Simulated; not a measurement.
# Sb2Ag2Mg3Cs2H4, a composed functional: a self-consistent calculation at fixed positions

Program: an electronic-structure code (development build), plane waves with its own PAW datasets. The cell is a stack of two films. It was generated, and needn't be a real material.

## Input

Lengths are in Å, energies in eV and positions fractional. Keys for the starting density, mixing and convergence are left out.

```yaml
crystal:
  lattice:
    - [4.317909, -0.012992, -0.00766]
    - [-0.012992, 4.324548, -0.001982]
    - [-0.025227, -0.006526, 14.210356]
  atoms:
    - { symbol: Sb, position: [0.620079, 0.550187, 0.11172] }
    - { symbol: Sb, position: [0.138376, 0.040833, 0.379426] }
    - { symbol: Ag, position: [0.135392, 0.539961, 0.244096] }
    - { symbol: Ag, position: [0.641682, 0.0579, 0.245457] }
    - { symbol: Mg, position: [0.641477, 0.545173, 0.407872] }
    - { symbol: Mg, position: [0.13104, 0.046064, 0.080148] }
    - { symbol: Cs, position: [0.991032, 0.259636, 0.881698] }
    - { symbol: Cs, position: [0.977137, 0.259426, 0.602373] }
    - { symbol: H, position: [0.989693, 0.763273, 0.742327] }
    - { symbol: H, position: [0.491308, 0.26515, 0.741999] }
    - { symbol: Mg, position: [0.479159, 0.75786, 0.739916] }
    - { symbol: H, position: [0.483016, 0.757257, 0.605015] }
    - { symbol: H, position: [0.493921, 0.764861, 0.880246] }
kpoints:
  mp_grid: { grid: [4, 4, 2], shift: [0.0, 0.5, 0.0] }
magnetization:
  spin_polarized: false
scf:
  occupations: { method: fermi_dirac }
  lower_state_search: "off"
hamiltonian:
  pseudopotentials: { kind: paw }
  xc: { exchange: r2scan, correlation: pbe }
basis:
  ecutwfc: 500
```

## Result

- Free energy: -45420.7639 eV per cell, -3493.9049 eV per atom (its zero depends on the PAW datasets)
- Energy extrapolated to zero smearing: -45420.7435 eV per cell
- Valence electrons: 120
- k-points at the start of the run: 16
- Spin: not polarised

Electrons near each atom are the smooth valence density's integral over a sphere (radii in Å: Sb 1.40, Ag 1.40, Mg 1.40, Cs 1.40, H 0.66). The spheres may overlap, only waves up to 11 Å⁻¹ are summed, and the values aren't ionic charges.

| Atom | Electrons |
|---|---|
| Sb 1 | 13.20 |
| Sb 2 | 13.23 |
| Ag 3 | 18.12 |
| Ag 4 | 18.11 |
| Mg 5 | 8.67 |
| Mg 6 | 8.69 |
| Cs 7 | 6.73 |
| Cs 8 | 6.75 |
| H 9 | 0.65 |
| H 10 | 0.65 |
| Mg 11 | 8.90 |
| H 12 | 0.64 |
| H 13 | 0.63 |

Long-wave Fourier components of the smooth valence density, as its integral over the cell times exp(-iG·r), in electrons:

| h k l | d, Å | Re | Im |
|---|---|---|---|
| 0 0 1 | 14.210 | 0.82 | -42.8 |
| 0 0 2 | 7.105 | -31.7 | -2.55 |
| 0 0 3 | 4.737 | 0.52 | -2.96 |
| 0 1 0 | 4.324 | -0.43 | -1.13 |
| 1 0 0 | 4.318 | -0.02 | -0.35 |
| 0 1 -1 | 4.138 | 1.16 | 0.09 |
| 0 1 1 | 4.136 | -7.43 | 1.16 |
| 1 0 -1 | 4.135 | -2.83 | 4.62 |
| 1 0 1 | 4.127 | -1.72 | -1.52 |
| 1 0 -2 | 3.696 | 3.49 | -5.41 |
| 0 1 -2 | 3.696 | -3.14 | -14.4 |
| 0 1 2 | 3.692 | 2.98 | -0.05 |
| 1 0 2 | 3.684 | 13.1 | 7.18 |
| 0 0 4 | 3.553 | -0.28 | 0.63 |

This state isn't known to be the ground state.
